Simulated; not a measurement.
# Ti2O4, r2SCAN with spin-orbit coupling: a self-consistent calculation at fixed positions

Program: an electronic-structure code (development build), plane waves with its own PAW datasets. The cell is strained, with displaced atoms. It was generated, and needn't be a real material.

## Input

Lengths are in Å, energies in eV and positions fractional. Keys for the starting density, mixing and convergence are left out.

```yaml
crystal:
  lattice:
    - [-1.91224126, 1.92071615, 4.82705064]
    - [1.923794, -1.91692835, 4.83013702]
    - [1.9372542, 1.9419413, -4.82554508]
  atoms:
    - { symbol: Ti, position: [0.00843263, 0.01415018, 0.02047143], spin: 1, spin_axis: [0.34901, 0.34986, -0.86936] }
    - { symbol: Ti, position: [0.73076323, 0.25580303, 0.50544049], spin: 1, spin_axis: [0.34901, 0.34986, -0.86936] }
    - { symbol: O, position: [0.16984289, 0.17384489, 0.99977691] }
    - { symbol: O, position: [0.93199458, 0.4199634, 0.49531232] }
    - { symbol: O, position: [0.60611117, 0.09671091, 0.53133819] }
    - { symbol: O, position: [0.81702119, 0.81805668, 0.9813435] }
kpoints:
  mp_grid: { grid: [5, 5, 7], shift: [0.0, 0.0, 0.0] }
magnetization:
  noncollinear: true
  spin_orbit: true
scf:
  occupations: { method: gaussian, width: 0.0144 }
hamiltonian:
  pseudopotentials: { kind: paw_fr }
  xc: r2scan
basis:
  ecutwfc: 500
```

## Result

- Free energy: -7284.0810 eV per cell, -1214.0135 eV per atom (its zero depends on the PAW datasets)
- Energy extrapolated to zero smearing: -7284.0810 eV per cell
- Valence electrons: 48
- k-points at the start of the run: 175
- Spin: spinor wavefunctions, with every site's spin moment under 0.01 μB

Electrons near each atom are the smooth valence density's integral over a sphere (radii in Å: Ti 1.40, O 0.95). The spheres may overlap, only waves up to 11 Å⁻¹ are summed, and the values aren't ionic charges.

| Atom | Electrons |
|---|---|
| Ti 1 | 12.94 |
| Ti 2 | 13.29 |
| O 3 | 5.98 |
| O 4 | 5.83 |
| O 5 | 6.16 |
| O 6 | 5.89 |

Long-wave Fourier components of the smooth valence density, as its integral over the cell times exp(-iG·r), in electrons:

| h k l | d, Å | Re | Im |
|---|---|---|---|
| 1 1 -1 | 4.829 | -0.13 | -1.74 |
| 0 1 0 | 3.588 | 11.8 | -13.9 |
| 1 0 0 | 3.587 | 12.2 | 12.9 |
| 0 1 -1 | 3.585 | 12.9 | 12.5 |
| 1 0 -1 | 3.582 | 14.0 | -11.6 |
| 0 0 1 | 2.748 | -0.01 | 0.58 |
| 1 -1 0 | 2.713 | 0.09 | -0.11 |
| 1 2 -1 | 2.475 | -3.43 | -2.66 |
| 2 1 -1 | 2.474 | 1.31 | 1.04 |
| 1 2 -2 | 2.472 | -0.62 | 2.10 |
| 2 1 -2 | 2.470 | -4.48 | -1.45 |
| 2 2 -2 | 2.414 | 5.69 | 1.71 |
| 1 1 0 | 2.391 | 3.73 | -0.05 |
| 1 1 -2 | 2.386 | 2.96 | 1.82 |

This state isn't known to be the ground state.
